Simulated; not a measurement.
# Cu2Si2Ho2, PBE: a self-consistent calculation at fixed positions

Program: an electronic-structure code (development build), plane waves with its own PAW datasets. The cell is strained, with displaced atoms. It was generated, and needn't be a real material.

## Input

Lengths are in Å, energies in eV and positions fractional. Keys for the starting density, mixing and convergence are left out.

```yaml
crystal:
  lattice:
    - [4.147087, -0.088293, -0.012312]
    - [-2.150008, 3.666928, -0.013782]
    - [-0.02189, -0.040932, 7.321083]
  atoms:
    - { symbol: Cu, position: [0.355915, 0.680637, 0.287086] }
    - { symbol: Cu, position: [0.575983, 0.24581, 0.733141] }
    - { symbol: Si, position: [0.410166, 0.729328, 0.740135] }
    - { symbol: Si, position: [0.60881, 0.315551, 0.250185] }
    - { symbol: Ho, position: [0.02923, 0.081866, 0.029608] }
    - { symbol: Ho, position: [0.954354, 0.906659, 0.511448] }
kpoints:
  mp_grid: { grid: [5, 5, 3], shift: [0.0, 0.0, 0.0] }
magnetization:
  spin_polarized: false
scf:
  occupations: { method: fermi_dirac }
  lower_state_search: "off"
hamiltonian:
  pseudopotentials: { kind: paw }
  xc: pbe
basis:
  ecutwfc: 420
```

## Result

- Free energy: -37156.9080 eV per cell, -6192.8180 eV per atom (its zero depends on the PAW datasets)
- Energy extrapolated to zero smearing: -37156.2424 eV per cell
- Valence electrons: 88
- k-points at the start of the run: 38
- Spin: not polarised

Electrons near each atom are the smooth valence density's integral over a sphere (radii in Å: Cu 1.40, Si 1.40, Ho 1.40). The spheres may overlap, only waves up to 11 Å⁻¹ are summed, and the values aren't ionic charges.

| Atom | Electrons |
|---|---|
| Cu 1 | 18.83 |
| Cu 2 | 18.98 |
| Si 3 | 3.95 |
| Si 4 | 3.57 |
| Ho 5 | 19.01 |
| Ho 6 | 19.14 |

Long-wave Fourier components of the smooth valence density, as its integral over the cell times exp(-iG·r), in electrons:

| h k l | d, Å | Re | Im |
|---|---|---|---|
| 0 0 1 | 7.321 | -6.59 | -1.79 |
| 1 -1 0 | 3.664 | 13.2 | 0.58 |
| 0 0 2 | 3.660 | -3.56 | -4.28 |
| 0 1 0 | 3.620 | 18.9 | -0.38 |
| 1 0 0 | 3.533 | 2.98 | -3.41 |
| 1 -1 1 | 3.277 | 26.8 | 4.61 |
| 1 -1 -1 | 3.277 | -22.8 | 9.36 |
| 0 1 -1 | 3.260 | -22.0 | -22.1 |
| 0 1 1 | 3.231 | 25.5 | -10.9 |
| 1 0 -1 | 3.195 | 21.3 | 1.43 |
| 1 0 1 | 3.168 | -13.8 | -10.3 |
| 1 -1 2 | 2.590 | 27.6 | -6.21 |
| 1 -1 -2 | 2.590 | 41.3 | 8.13 |
| 0 1 -2 | 2.589 | 34.3 | 11.3 |

This state isn't known to be the ground state.
